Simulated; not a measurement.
# CeTl, PBE: a self-consistent calculation at fixed positions

Program: an electronic-structure code (development build), plane waves with its own PAW datasets. The cell is a known structure type with other elements put in, then strained and with its atoms displaced. It was generated, and needn't be a real material.

## Input

Lengths are in Å, energies in eV and positions fractional. Keys for the starting density, mixing and convergence are left out.

```yaml
crystal:
  lattice:
    - [0.004948, 3.208756, 3.155225]
    - [3.255876, -0.009617, 3.16979]
    - [3.266116, 3.233561, -0.019857]
  atoms:
    - { symbol: Ce, position: [0.006927, 0.004705, 0.986299] }
    - { symbol: Tl, position: [0.522213, 0.507047, 0.490897] }
kpoints:
  mp_grid: { grid: [5, 5, 5], shift: [0.0, 0.5, 0.0] }
magnetization:
  spin_polarized: true
scf:
  occupations: { method: gaussian, width: 0.0911 }
hamiltonian:
  pseudopotentials: { kind: paw }
  xc: pbe
basis:
  ecutwfc: 420
```

## Result

- Free energy: -18019.5781 eV per cell, -9009.7890 eV per atom (its zero depends on the PAW datasets)
- Energy extrapolated to zero smearing: -18019.5624 eV per cell
- Valence electrons: 25
- k-points at the start of the run: 63
- Spin: collinear
- Total spin moment of the cell: about 1.3 μB

Electrons near each atom are the smooth valence density's integral over a sphere (radii in Å: Ce 1.40, Tl 1.40). The spheres may overlap, only waves up to 11 Å⁻¹ are summed, and the values aren't ionic charges. The spin moments are the program's own, from other spheres that don't overlap.

| Atom | Electrons | Spin moment, μB |
|---|---|---|
| Ce 1 | 9.27 | 0.94 |
| Tl 2 | 11.44 | 0.09 |

Long-wave Fourier components of the smooth valence density, as the integral over the cell of the density times exp(-iG·r), in electrons:

| h k l | d, Å | Re | Im |
|---|---|---|---|
| 0 0 1 | 3.737 | -2.30 | 0.05 |
| 0 1 0 | 3.722 | -2.31 | 0.20 |
| 1 1 1 | 3.706 | -2.24 | 1.16 |
| 1 0 0 | 3.699 | -2.23 | 0.91 |
| 0 1 1 | 3.259 | 12.6 | 0.38 |
| 1 0 1 | 3.226 | 12.4 | -0.40 |
| 1 1 0 | 3.172 | 12.1 | -1.70 |
| 1 1 2 | 2.298 | 7.36 | -0.07 |
| 1 -1 0 | 2.287 | 7.29 | -0.49 |
| 1 0 -1 | 2.275 | 7.12 | -1.24 |
| 0 1 -1 | 2.274 | 7.17 | -0.77 |
| 1 2 1 | 2.271 | 7.14 | -0.84 |
| 2 1 1 | 2.250 | 6.90 | -1.28 |
| 0 1 2 | 1.964 | -2.14 | -0.04 |

This state isn't known to be the ground state. An open f shell has many self-consistent states, and a run often ends in a higher one.
